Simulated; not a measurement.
# Mn2Br6Cs2, a composed functional: a self-consistent calculation at fixed positions

Program: an electronic-structure code (development build), plane waves with its own PAW datasets. The cell is strained, with displaced atoms. It was generated, and needn't be a real material.

## Input

Lengths are in Å, energies in eV and positions fractional. Keys for the starting density, mixing and convergence are left out.

```yaml
crystal:
  lattice:
    - [3.936081, 6.602463, -0.029907]
    - [-3.469102, 6.332852, 0.020867]
    - [-0.04345, -0.004466, 6.517253]
  atoms:
    - { symbol: Mn, position: [0.997264, 0.039977, 0.969217] }
    - { symbol: Mn, position: [0.998617, 0.011987, 0.464275] }
    - { symbol: Br, position: [0.169723, 0.135694, 0.254963] }
    - { symbol: Br, position: [0.852452, 0.299057, 0.703399] }
    - { symbol: Br, position: [0.694107, 0.145965, 0.26578] }
    - { symbol: Br, position: [0.860354, 0.821212, 0.838854] }
    - { symbol: Br, position: [0.14628, 0.64588, 0.266969] }
    - { symbol: Br, position: [0.303291, 0.859648, 0.754695] }
    - { symbol: Cs, position: [0.349911, 0.329766, 0.717095] }
    - { symbol: Cs, position: [0.700082, 0.644529, 0.263508] }
kpoints:
  mp_grid: { grid: [3, 3, 3], shift: [0.0, 0.5, 0.5] }
magnetization:
  spin_polarized: false
scf:
  occupations: { method: fermi_dirac }
  lower_state_search: "off"
hamiltonian:
  pseudopotentials: { kind: paw }
  xc: { exchange: { rpw86: 0.66, b88: 0.34 }, correlation: pbesol }
basis:
  ecutwfc: 420
```

## Result

- Free energy: -36201.0700 eV per cell, -3620.1070 eV per atom (its zero depends on the PAW datasets)
- Energy extrapolated to zero smearing: -36200.8757 eV per cell
- Valence electrons: 90
- k-points at the start of the run: 14
- Spin: not polarised

Electrons near each atom are the smooth valence density's integral over a sphere (radii in Å: Mn 1.40, Br 1.40, Cs 1.40). The spheres may overlap, only waves up to 11 Å⁻¹ are summed, and the values aren't ionic charges.

| Atom | Electrons |
|---|---|
| Mn 1 | 14.36 |
| Mn 2 | 14.45 |
| Br 3 | 6.16 |
| Br 4 | 6.21 |
| Br 5 | 6.13 |
| Br 6 | 6.11 |
| Br 7 | 6.07 |
| Br 8 | 6.10 |
| Cs 9 | 6.67 |
| Cs 10 | 6.68 |

Long-wave Fourier components of the smooth valence density, as the integral over the cell of the density times exp(-iG·r), in electrons:

| h k l | d, Å | Re | Im |
|---|---|---|---|
| 1 0 0 | 6.624 | 31.0 | 0.68 |
| 0 0 1 | 6.517 | -1.69 | -1.63 |
| 1 1 0 | 6.455 | 26.7 | -2.78 |
| 0 1 0 | 6.222 | 27.4 | -5.04 |
| 1 0 -1 | 4.675 | -2.17 | 3.08 |
| 1 0 1 | 4.617 | 4.95 | -0.20 |
| 1 1 -1 | 4.588 | -1.18 | -1.63 |
| 1 1 1 | 4.585 | -2.17 | 1.44 |
| 0 1 1 | 4.525 | 4.61 | 2.98 |
| 0 1 -1 | 4.476 | -0.41 | 1.60 |
| 2 1 0 | 3.842 | 23.6 | -3.44 |
| 1 -1 0 | 3.695 | 23.2 | 1.49 |
| 1 2 0 | 3.607 | 22.4 | -11.2 |
| 2 1 -1 | 3.320 | -5.41 | -1.48 |

This state isn't known to be the ground state. Spin polarisation was switched off, and a magnetic state may lie much lower.
